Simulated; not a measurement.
# O6F2Be4B2, PBEsol: a self-consistent calculation at fixed positions

Program: an electronic-structure code (development build), plane waves with its own PAW datasets. The cell matches entry 1511453 of the Crystallography Open Database, at 1.037 times its volume per atom.

## Input

Lengths are in Å, energies in eV and positions fractional. Keys for the starting density, mixing and convergence are left out.

```yaml
crystal:
  lattice:
    - [3.89088127, 2.24686119, 0.0]
    - [3.89088127, -2.24686119, 0.0]
    - [2.58644649, 0.0, -8.41784849]
  atoms:
    - { symbol: O, position: [0.0608, 0.9392, 0.25] }
    - { symbol: O, position: [0.9392, 0.0608, 0.75] }
    - { symbol: F, position: [0.5, 0.0, 0.0] }
    - { symbol: F, position: [0.0, 0.5, 0.5] }
    - { symbol: Be, position: [0.4378, 0.9356, 0.1814] }
    - { symbol: Be, position: [0.0644, 0.5622, 0.3186] }
    - { symbol: Be, position: [0.5622, 0.0644, 0.8186] }
    - { symbol: Be, position: [0.9356, 0.4378, 0.6814] }
    - { symbol: B, position: [0.7503, 0.2497, 0.25] }
    - { symbol: B, position: [0.2497, 0.7503, 0.75] }
    - { symbol: O, position: [0.5602, 0.7486, 0.7522] }
    - { symbol: O, position: [0.2514, 0.4398, 0.7478] }
    - { symbol: O, position: [0.4398, 0.2514, 0.2478] }
    - { symbol: O, position: [0.7486, 0.5602, 0.2522] }
kpoints:
  mp_grid: { grid: [5, 5, 2], shift: [0.5, 0.5, 0.0] }
magnetization:
  spin_polarized: false
scf:
  occupations: { method: fermi_dirac }
  lower_state_search: "off"
hamiltonian:
  pseudopotentials: { kind: paw }
  xc: pbesol
basis:
  ecutwfc: 420
```

## Result

- Free energy: -5651.2527 eV per cell, -403.6609 eV per atom (its zero depends on the PAW datasets)
- Energy extrapolated to zero smearing: -5651.2527 eV per cell
- Valence electrons: 64
- k-points at the start of the run: 18
- Spin: not polarised

Electrons near each atom are the smooth valence density's integral over a sphere (radii in Å: O 0.95, F 0.96, Be 1.31, B 1.15). The spheres may overlap, only waves up to 11 Å⁻¹ are summed, and the values aren't ionic charges.

| Atom | Electrons |
|---|---|
| O 1 | 5.96 |
| O 2 | 5.96 |
| F 3 | 6.83 |
| F 4 | 6.83 |
| Be 5 | 4.70 |
| Be 6 | 4.70 |
| Be 7 | 4.70 |
| Be 8 | 4.70 |
| B 9 | 5.07 |
| B 10 | 5.07 |
| O 11 | 5.94 |
| O 12 | 5.94 |
| O 13 | 5.94 |
| O 14 | 5.94 |

Long-wave Fourier components of the smooth valence density, as the integral over the cell of the density times exp(-iG·r), in electrons:

| h k l | d, Å | Re | Im |
|---|---|---|---|
| 0 0 2 | 4.209 | -25.0 | 0.00 |
| 0 1 0 | 3.846 | -0.11 | 0.00 |
| 1 0 0 | 3.846 | -0.11 | 0.00 |
| 1 1 0 | 3.719 | -8.30 | 0.00 |
| 0 1 1 | 3.718 | 8.74 | 0.00 |
| 1 0 1 | 3.718 | -8.74 | 0.00 |
| 0 1 -1 | 3.313 | 16.7 | 0.00 |
| 1 0 -1 | 3.313 | -16.7 | 0.00 |
| 1 1 2 | 3.311 | -16.4 | 0.00 |
| 0 1 2 | 3.082 | -0.25 | 0.00 |
| 1 0 2 | 3.082 | -0.25 | 0.00 |
| 0 1 -2 | 2.646 | 0.38 | 0.00 |
| 1 0 -2 | 2.646 | 0.38 | 0.00 |
| 1 1 -2 | 2.453 | -12.9 | 0.00 |

This state isn't known to be the ground state.
